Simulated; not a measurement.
# Bi2Hg2I2S4, r2SCAN: a self-consistent calculation at fixed positions

Program: an electronic-structure code (development build), plane waves with its own PAW datasets. The cell is a known structure type with other elements put in, then strained and with its atoms displaced. It was generated, and needn't be a real material.

## Input

Lengths are in Å, energies in eV and positions fractional. Keys for the starting density, mixing and convergence are left out.

```yaml
crystal:
  lattice:
    - [-0.021147, 4.400096, 0.182155]
    - [6.794237, -2.234249, -0.109449]
    - [0.214243, -0.436006, -10.061521]
  atoms:
    - { symbol: Bi, position: [0.283641, 0.566618, 0.301219] }
    - { symbol: Bi, position: [0.731258, 0.445956, 0.694241] }
    - { symbol: Hg, position: [0.046457, 0.011126, 0.497953] }
    - { symbol: Hg, position: [0.999293, 0.977952, 0.002096] }
    - { symbol: I, position: [0.615579, 0.295718, 0.075648] }
    - { symbol: I, position: [0.342032, 0.733801, 0.927153] }
    - { symbol: S, position: [0.921885, 0.825115, 0.253364] }
    - { symbol: S, position: [0.032913, 0.137192, 0.749986] }
    - { symbol: S, position: [0.366268, 0.713887, 0.551877] }
    - { symbol: S, position: [0.636329, 0.276752, 0.464366] }
kpoints:
  mp_grid: { grid: [4, 3, 2], shift: [0.5, 0.5, 0.5] }
magnetization:
  spin_polarized: false
scf:
  occupations: { method: fermi_dirac }
  lower_state_search: "off"
hamiltonian:
  pseudopotentials: { kind: paw }
  xc: r2scan
basis:
  ecutwfc: 500
```

## Result

- Free energy: -71159.0709 eV per cell, -7115.9071 eV per atom (its zero depends on the PAW datasets)
- Energy extrapolated to zero smearing: -71159.0703 eV per cell
- Valence electrons: 128
- k-points at the start of the run: 12
- Spin: not polarised

Electrons near each atom are the smooth valence density's integral over a sphere (radii in Å: Bi 1.40, Hg 1.40, I 1.40, S 1.32). The spheres may overlap, only waves up to 11 Å⁻¹ are summed, and the values aren't ionic charges.

| Atom | Electrons |
|---|---|
| Bi 1 | 12.50 |
| Bi 2 | 12.51 |
| Hg 3 | 18.37 |
| Hg 4 | 18.47 |
| I 5 | 15.07 |
| I 6 | 15.11 |
| S 7 | 5.16 |
| S 8 | 5.11 |
| S 9 | 5.13 |
| S 10 | 5.19 |

Long-wave Fourier components of the smooth valence density, as its integral over the cell times exp(-iG·r), in electrons:

| h k l | d, Å | Re | Im |
|---|---|---|---|
| 0 0 1 | 10.034 | 8.74 | -0.30 |
| 0 1 0 | 6.782 | 9.89 | 3.23 |
| 0 1 1 | 5.681 | 5.09 | 5.40 |
| 0 1 -1 | 5.559 | 2.93 | 2.64 |
| 0 0 2 | 5.017 | 30.5 | -1.46 |
| 1 -1 0 | 4.185 | 12.1 | -8.61 |
| 1 0 0 | 4.165 | 12.3 | -5.29 |
| 0 1 2 | 4.079 | 15.9 | 2.85 |
| 0 1 -2 | 3.989 | 56.2 | -2.71 |
| 1 -1 -1 | 3.989 | -10.9 | 1.15 |
| 1 0 -1 | 3.950 | -1.86 | 0.07 |
| 1 0 1 | 3.751 | -13.5 | 3.66 |
| 1 -1 1 | 3.747 | -3.81 | -3.96 |
| 0 2 0 | 3.391 | 11.0 | 3.72 |

This state isn't known to be the ground state.
